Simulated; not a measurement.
# Zn2RuCuS4, PBE: a self-consistent calculation at fixed positions

Program: an electronic-structure code (development build), plane waves with its own PAW datasets. The cell is a known structure type with other elements put in, then strained and with its atoms displaced. It was generated, and needn't be a real material.

## Input

Lengths are in Å, energies in eV and positions fractional. Keys for the starting density, mixing and convergence are left out.

```yaml
crystal:
  lattice:
    - [0.04888, 5.341926, 0.137322]
    - [5.50042, 0.04888, -0.152301]
    - [2.924992, 2.559846, -5.407593]
  atoms:
    - { symbol: Zn, position: [0.731896, 0.270289, 0.512094] }
    - { symbol: Zn, position: [0.238371, 0.74103, 0.472052] }
    - { symbol: Ru, position: [0.011383, 0.053478, 0.999652] }
    - { symbol: Cu, position: [0.514802, 0.519272, 0.971005] }
    - { symbol: S, position: [0.597278, 0.618744, 0.246167] }
    - { symbol: S, position: [0.376904, 0.850828, 0.759836] }
    - { symbol: S, position: [0.155705, 0.114617, 0.221318] }
    - { symbol: S, position: [0.884732, 0.379459, 0.737408] }
kpoints:
  mp_grid: { grid: [4, 4, 4], shift: [0.0, 0.0, 0.0] }
magnetization:
  spin_polarized: false
scf:
  occupations: { method: fermi_dirac, width: 0.0363 }
  lower_state_search: "off"
hamiltonian:
  pseudopotentials: { kind: paw }
  xc: pbe
basis:
  ecutwfc: 420
```

## Result

- Free energy: -22750.9882 eV per cell, -2843.8735 eV per atom (its zero depends on the PAW datasets)
- Energy extrapolated to zero smearing: -22750.9749 eV per cell
- Valence electrons: 83
- k-points at the start of the run: 36
- Spin: not polarised

Electrons near each atom are the smooth valence density's integral over a sphere (radii in Å: Zn 1.40, Ru 1.40, Cu 1.40, S 1.32). The spheres may overlap, only waves up to 11 Å⁻¹ are summed, and the values aren't ionic charges.

| Atom | Electrons |
|---|---|
| Zn 1 | 11.38 |
| Zn 2 | 11.67 |
| Ru 3 | 15.37 |
| Cu 4 | 18.88 |
| S 5 | 5.40 |
| S 6 | 5.45 |
| S 7 | 5.78 |
| S 8 | 5.67 |

Long-wave Fourier components of the smooth valence density, as its integral over the cell times exp(-iG·r), in electrons:

| h k l | d, Å | Re | Im |
|---|---|---|---|
| 0 0 1 | 5.388 | 10.6 | 2.18 |
| 0 1 1 | 5.009 | 0.34 | -5.86 |
| 1 0 0 | 4.883 | -5.42 | -0.70 |
| 0 1 0 | 4.787 | -6.97 | -1.51 |
| 1 0 1 | 4.687 | -7.02 | -2.39 |
| 1 1 1 | 3.867 | 8.31 | -7.93 |
| 1 -1 0 | 3.789 | 8.37 | 1.34 |
| 1 -1 -1 | 3.216 | 43.0 | 13.1 |
| 1 1 2 | 3.145 | 38.4 | 12.0 |
| 1 1 0 | 3.138 | 41.1 | -17.3 |
| 0 1 2 | 3.087 | -11.4 | -7.79 |
| 1 0 -1 | 3.054 | -1.43 | 1.91 |
| 1 -1 1 | 2.995 | 39.7 | -1.74 |
| 0 1 -1 | 2.932 | -4.68 | 1.58 |

This state isn't known to be the ground state.
